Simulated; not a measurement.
# Hf2Ga4, PBEsol with spin-orbit coupling: a self-consistent calculation at fixed positions

Program: an electronic-structure code (development build), plane waves with its own PAW datasets. The cell is a known structure type with other elements put in, then strained and with its atoms displaced. It was generated, and needn't be a real material.

## Input

Lengths are in Å, energies in eV and positions fractional. Keys for the starting density, mixing and convergence are left out.

```yaml
crystal:
  lattice:
    - [3.795892, 0.008333, -0.027897]
    - [1.881561, -7.385699, 0.029406]
    - [0.027637, 0.021843, -3.697773]
  atoms:
    - { symbol: Hf, position: [0.181275, 0.796433, 0.759987] }
    - { symbol: Hf, position: [0.928951, 0.181364, 0.272558] }
    - { symbol: Ga, position: [0.775044, 0.454265, 0.725456] }
    - { symbol: Ga, position: [0.19319, 0.502508, 0.293806] }
    - { symbol: Ga, position: [0.460059, 0.140583, 0.771074] }
    - { symbol: Ga, position: [0.544269, 0.887876, 0.206946] }
kpoints:
  mp_grid: { grid: [5, 3, 5], shift: [0.5, 0.5, 0.5] }
magnetization:
  noncollinear: true
  spin_orbit: true
scf:
  occupations: { method: fermi_dirac }
hamiltonian:
  pseudopotentials: { kind: paw_fr }
  xc: pbesol
basis:
  ecutwfc: 420
```

## Result

- Free energy: -46206.5939 eV per cell, -7701.0990 eV per atom (its zero depends on the PAW datasets)
- Energy extrapolated to zero smearing: -46206.5438 eV per cell
- Valence electrons: 104
- k-points at the start of the run: 38
- Spin: spinor wavefunctions, with every site's spin moment under 0.01 μB

Electrons near each atom are the smooth valence density's integral over a sphere (radii in Å: Hf 1.40, Ga 1.40). The spheres may overlap, only waves up to 11 Å⁻¹ are summed, and the values aren't ionic charges.

| Atom | Electrons |
|---|---|
| Hf 1 | 24.05 |
| Hf 2 | 24.21 |
| Ga 3 | 12.30 |
| Ga 4 | 12.20 |
| Ga 5 | 12.46 |
| Ga 6 | 12.56 |

Long-wave Fourier components of the smooth valence density, as its integral over the cell times exp(-iG·r), in electrons:

| h k l | d, Å | Re | Im |
|---|---|---|---|
| 0 1 0 | 7.389 | 10.2 | -3.57 |
| 0 0 1 | 3.697 | -1.79 | 0.63 |
| 0 2 0 | 3.695 | -11.0 | 1.09 |
| 1 0 0 | 3.680 | 11.5 | -8.54 |
| 1 1 0 | 3.672 | 15.1 | -8.56 |
| 0 1 -1 | 3.322 | 24.2 | 7.80 |
| 0 1 1 | 3.291 | -12.0 | 1.36 |
| 1 -1 0 | 3.013 | -29.5 | 5.52 |
| 1 2 0 | 3.000 | -6.96 | 0.92 |
| 1 0 1 | 2.631 | 3.64 | -9.99 |
| 0 2 -1 | 2.629 | 6.53 | 9.76 |
| 1 1 1 | 2.620 | -7.69 | 8.35 |
| 0 2 1 | 2.598 | -11.6 | -4.21 |
| 1 1 -1 | 2.591 | 1.51 | -7.53 |

This state isn't known to be the ground state.
